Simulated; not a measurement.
# V3Fe, a composed functional: a self-consistent calculation at fixed positions

Program: an electronic-structure code (development build), plane waves with its own PAW datasets. The cell is a known structure type with other elements put in, at an estimated volume. It was generated, and needn't be a real material.

## Input

Lengths are in Å, energies in eV and positions fractional. Keys for the starting density, mixing and convergence are left out.

```yaml
crystal:
  lattice:
    - [3.886539, 0.0, 0.0]
    - [0.0, 3.886539, 0.0]
    - [0.0, 0.0, 3.886539]
  atoms:
    - { symbol: V, position: [0.0, 0.5, 0.5] }
    - { symbol: V, position: [0.5, 0.0, 0.5] }
    - { symbol: V, position: [0.5, 0.5, 0.0] }
    - { symbol: Fe, position: [0.0, 0.0, 0.0] }
kpoints:
  mp_grid: { grid: [3, 3, 3], shift: [0, 0, 0] }
magnetization:
  spin_polarized: false
scf:
  occupations: { method: fermi_dirac }
hamiltonian:
  pseudopotentials: { kind: paw }
  xc: { exchange: pbe, correlation: pbe, exx: { coeff: 0.223 } }
basis:
  ecutwfc: 420
```

## Result

The hybrid ran on the mesh above. Its free energy and density were then corrected to a 5×5×5 mesh, by adding the change that a PBE run showed between the two meshes.

- Free energy: -13209.9593 eV per cell, -3302.4898 eV per atom (its zero depends on the PAW datasets)
- Valence electrons: 55
- k-points at the start of the run: 4
- Spin: not polarised

Electrons near each atom are the smooth valence density's integral over a sphere (radii in Å: V 1.40, Fe 1.40). The spheres may overlap, only waves up to 11 Å⁻¹ are summed, and the values aren't ionic charges.

| Atom | Electrons |
|---|---|
| V 1 | 12.14 |
| V 2 | 12.14 |
| V 3 | 12.14 |
| Fe 4 | 15.75 |

Long-wave Fourier components of the smooth valence density, as its integral over the cell times exp(-iG·r), in electrons:

| h k l | d, Å | Re | Im |
|---|---|---|---|
| 0 0 1 | 3.886 | 3.22 | 0.00 |
| 0 1 0 | 3.886 | 3.22 | 0.00 |
| 1 0 0 | 3.886 | 3.22 | 0.00 |
| 0 1 1 | 2.748 | 3.18 | 0.00 |
| 0 1 -1 | 2.748 | 3.18 | 0.00 |
| 1 0 1 | 2.748 | 3.18 | 0.00 |
| 1 0 -1 | 2.748 | 3.18 | 0.00 |
| 1 1 0 | 2.748 | 3.18 | 0.00 |
| 1 -1 0 | 2.748 | 3.18 | 0.00 |
| 1 1 1 | 2.244 | 28.3 | 0.00 |
| 1 1 -1 | 2.244 | 28.3 | 0.00 |
| 1 -1 1 | 2.244 | 28.3 | 0.00 |
| 1 -1 -1 | 2.244 | 28.3 | 0.00 |
| 0 0 2 | 1.943 | 24.3 | 0.00 |

This state isn't known to be the ground state.
